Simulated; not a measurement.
# Pd5RuSe, PBE +U with spin-orbit coupling: a self-consistent calculation at fixed positions

Program: an electronic-structure code (development build), plane waves with its own PAW datasets. The cell is a known structure type with other elements put in, at an estimated volume. It was generated, and needn't be a real material.

## Input

Lengths are in Å, energies in eV and positions fractional. Keys for the starting density, mixing and convergence are left out.

```yaml
crystal:
  lattice:
    - [3.92994, 0.0, 0.0]
    - [0.0, 3.92994, 0.0]
    - [0.0, 0.0, 6.902357]
  atoms:
    - { symbol: Pd, position: [0.5, 0.0, 0.7262], spin: 1, spin_axis: [0.0, 0.0, 1.0] }
    - { symbol: Pd, position: [0.0, 0.5, 0.7262], spin: 1, spin_axis: [0.0, 0.0, 1.0] }
    - { symbol: Pd, position: [0.5, 0.0, 0.2738], spin: 1, spin_axis: [0.0, 0.0, 1.0] }
    - { symbol: Pd, position: [0.0, 0.5, 0.2738], spin: 1, spin_axis: [0.0, 0.0, 1.0] }
    - { symbol: Pd, position: [0.0, 0.0, 0.0], spin: 1, spin_axis: [0.0, 0.0, 1.0] }
    - { symbol: Ru, position: [0.5, 0.5, 0.0], spin: 2, spin_axis: [0.0, 0.0, 1.0] }
    - { symbol: Se, position: [0.0, 0.0, 0.5] }
kpoints:
  mp_grid: { grid: [5, 5, 3], shift: [0.5, 0.5, 0.5] }
magnetization:
  noncollinear: true
  spin_orbit: true
scf:
  occupations: { method: fermi_dirac }
hamiltonian:
  pseudopotentials: { kind: paw_fr }
  xc: pbe
  hubbard:
    projectors: all-electron-ortho-atomic
    sites: [{ species: Pd, l: d, u_eff: 2.85 }]
basis:
  ecutwfc: 420
```

## Result

- Free energy: -46219.3449 eV per cell, -6602.7636 eV per atom (its zero depends on the PAW datasets)
- Energy extrapolated to zero smearing: -46219.2503 eV per cell
- Valence electrons: 122
- k-points at the start of the run: 12
- Spin: spinor wavefunctions
- Total spin moment of the cell: about (0.0, 0.0, 3.3) μB

Electrons near each atom are the smooth valence density's integral over a sphere (radii in Å: Pd 1.40, Ru 1.40, Se 1.40). The spheres may overlap, only waves up to 11 Å⁻¹ are summed, and the values aren't ionic charges. The spin moments are the program's own, under a smooth weight round each atom that overlaps its neighbours', so an atom can show some of a neighbour's spin and they needn't add up to the total.

| Atom | Electrons | Spin moment (x, y, z), μB |
|---|---|---|
| Pd 1 | 17.53 | 0.00, 0.00, 0.18 |
| Pd 2 | 17.53 | 0.00, 0.00, 0.18 |
| Pd 3 | 17.53 | 0.00, 0.00, 0.18 |
| Pd 4 | 17.53 | 0.00, 0.00, 0.18 |
| Pd 5 | 17.51 | 0.00, 0.00, 0.24 |
| Ru 6 | 14.93 | 0.00, 0.00, 1.89 |
| Se 7 | 15.41 | 0.00, 0.00, 0.03 |

Eigenvalues of the Hubbard occupation matrices (spin and orbital together):

- Pd 1 4d: 0.87 0.91 0.93 0.94 0.95 0.95 0.97 0.97 0.98 0.98
- Pd 2 4d: 0.87 0.91 0.93 0.94 0.95 0.95 0.97 0.97 0.98 0.98
- Pd 3 4d: 0.87 0.91 0.93 0.94 0.95 0.95 0.97 0.97 0.98 0.98
- Pd 4 4d: 0.87 0.91 0.93 0.94 0.95 0.95 0.97 0.97 0.98 0.98
- Pd 5 4d: 0.89 0.92 0.93 0.93 0.94 0.95 0.97 0.97 0.99 0.99

Long-wave Fourier components of the smooth valence density, as its integral over the cell times exp(-iG·r), in electrons:

| h k l | d, Å | Re | Im |
|---|---|---|---|
| 0 0 1 | 6.902 | 6.43 | 0.00 |
| 0 1 0 | 3.930 | 14.5 | 0.00 |
| 1 0 0 | 3.930 | 14.5 | 0.00 |
| 0 0 2 | 3.451 | -13.9 | 0.00 |
| 0 1 1 | 3.415 | -9.45 | 0.00 |
| 0 1 -1 | 3.415 | -9.45 | 0.00 |
| 1 0 1 | 3.415 | -9.45 | 0.00 |
| 1 0 -1 | 3.415 | -9.45 | 0.00 |
| 1 1 0 | 2.779 | -13.7 | 0.00 |
| 1 -1 0 | 2.779 | -13.7 | 0.00 |
| 0 1 2 | 2.593 | 11.7 | 0.00 |
| 0 1 -2 | 2.593 | 11.7 | 0.00 |
| 1 0 2 | 2.593 | 11.7 | 0.00 |
| 1 0 -2 | 2.593 | 11.7 | 0.00 |

This state isn't known to be the ground state.
